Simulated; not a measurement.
# K4H4, PBE: a self-consistent calculation at fixed positions

Program: an electronic-structure code (development build), plane waves with its own PAW datasets. The cell is strained, with displaced atoms. It was generated, and needn't be a real material.

## Input

Lengths are in Å, energies in eV and positions fractional. Keys for the starting density, mixing and convergence are left out.

```yaml
crystal:
  lattice:
    - [-5.637276, 0.074038, 0.013206]
    - [-0.013206, -0.093697, 5.665278]
    - [2.737997, 5.599459, 2.732338]
  atoms:
    - { symbol: K, position: [0.013506, 0.978935, 0.034312] }
    - { symbol: K, position: [0.494124, 0.505645, 0.004028] }
    - { symbol: K, position: [0.775351, 0.761576, 0.503448] }
    - { symbol: K, position: [0.225533, 0.28396, 0.474465] }
    - { symbol: H, position: [0.750479, 0.297495, 0.455182] }
    - { symbol: H, position: [0.230965, 0.753675, 0.54751] }
    - { symbol: H, position: [0.02297, 0.469435, 0.028949] }
    - { symbol: H, position: [0.548109, 0.99361, 0.040044] }
kpoints:
  mp_grid: { grid: [4, 4, 3], shift: [0.0, 0.0, 0.5] }
magnetization:
  spin_polarized: false
scf:
  occupations: { method: fermi_dirac }
  lower_state_search: "off"
hamiltonian:
  pseudopotentials: { kind: paw }
  xc: pbe
basis:
  ecutwfc: 420
```

## Result

- Free energy: -6215.9230 eV per cell, -776.9904 eV per atom (its zero depends on the PAW datasets)
- Energy extrapolated to zero smearing: -6215.9230 eV per cell
- Valence electrons: 40
- k-points at the start of the run: 26
- Spin: not polarised

Electrons near each atom are the smooth valence density's integral over a sphere (radii in Å: K 1.40, H 0.66). The spheres may overlap, only waves up to 11 Å⁻¹ are summed, and the values aren't ionic charges.

| Atom | Electrons |
|---|---|
| K 1 | 7.83 |
| K 2 | 7.85 |
| K 3 | 7.85 |
| K 4 | 7.84 |
| H 5 | 0.61 |
| H 6 | 0.62 |
| H 7 | 0.61 |
| H 8 | 0.61 |

Long-wave Fourier components of the smooth valence density, as its integral over the cell times exp(-iG·r), in electrons:

| h k l | d, Å | Re | Im |
|---|---|---|---|
| 0 0 1 | 5.679 | -0.04 | -3.22 |
| 0 1 0 | 5.136 | -1.34 | 1.19 |
| 1 0 0 | 5.102 | 2.30 | -0.66 |
| 0 1 1 | 5.002 | -0.69 | -0.33 |
| 1 0 -1 | 4.997 | -1.75 | 0.58 |
| 1 1 0 | 4.005 | 0.15 | 2.11 |
| 1 -1 -1 | 3.984 | 0.03 | 0.45 |
| 1 -1 0 | 3.328 | 17.9 | 0.92 |
| 1 1 -1 | 3.281 | 17.9 | -0.81 |
| 1 1 1 | 3.266 | 17.9 | -1.09 |
| 1 -1 -2 | 3.199 | 17.9 | 1.28 |
| 0 1 -1 | 3.197 | 2.09 | 1.35 |
| 1 0 1 | 3.182 | -2.35 | -1.61 |
| 1 0 -2 | 3.105 | 0.46 | 1.44 |

This state isn't known to be the ground state.
